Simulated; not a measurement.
# Ag, r2SCAN: a self-consistent calculation at fixed positions

Program: an electronic-structure code (development build), plane waves with its own PAW datasets. The cell is a known structure type with other elements put in, at an estimated volume. It was generated, and needn't be a real material.

## Input

Lengths are in Å, energies in eV and positions fractional. Keys for the starting density, mixing and convergence are left out.

```yaml
crystal:
  lattice:
    - [0.0, 2.174905, 2.174905]
    - [2.174905, 0.0, 2.174905]
    - [2.174905, 2.174905, 0.0]
  atoms:
    - { symbol: Ag, position: [0.0, 0.0, 0.0] }
kpoints:
  mp_grid: { grid: [7, 7, 7], shift: [0.0, 0.0, 0.0] }
magnetization:
  spin_polarized: false
scf:
  occupations: { method: gaussian, width: 0.0713 }
  lower_state_search: "off"
hamiltonian:
  pseudopotentials: { kind: paw }
  xc: r2scan
basis:
  ecutwfc: 500
```

## Result

- Free energy: -7603.8509 eV per cell, -7603.8509 eV per atom (its zero depends on the PAW datasets)
- Energy extrapolated to zero smearing: -7603.8504 eV per cell
- Valence electrons: 19
- k-points at the start of the run: 20
- Spin: not polarised

Electrons near each atom are the smooth valence density's integral over a sphere (radii in Å: Ag 1.40). The spheres may overlap, only waves up to 11 Å⁻¹ are summed, and the values aren't ionic charges.

| Atom | Electrons |
|---|---|
| Ag 1 | 17.93 |

Long-wave Fourier components of the smooth valence density, as its integral over the cell times exp(-iG·r), in electrons:

| h k l | d, Å | Re | Im |
|---|---|---|---|
| 0 0 1 | 2.511 | 10.9 | 0.00 |
| 0 1 0 | 2.511 | 10.9 | 0.00 |
| 1 0 0 | 2.511 | 10.9 | 0.00 |
| 1 1 1 | 2.511 | 10.9 | 0.00 |
| 0 1 1 | 2.175 | 9.35 | 0.00 |
| 1 0 1 | 2.175 | 9.35 | 0.00 |
| 1 1 0 | 2.175 | 9.35 | 0.00 |
| 0 1 -1 | 1.538 | 5.35 | 0.00 |
| 1 0 -1 | 1.538 | 5.35 | 0.00 |
| 1 1 2 | 1.538 | 5.35 | 0.00 |
| 1 2 1 | 1.538 | 5.35 | 0.00 |
| 1 -1 0 | 1.538 | 5.35 | 0.00 |
| 2 1 1 | 1.538 | 5.35 | 0.00 |
| 1 1 -1 | 1.312 | 3.57 | 0.00 |

This state isn't known to be the ground state.
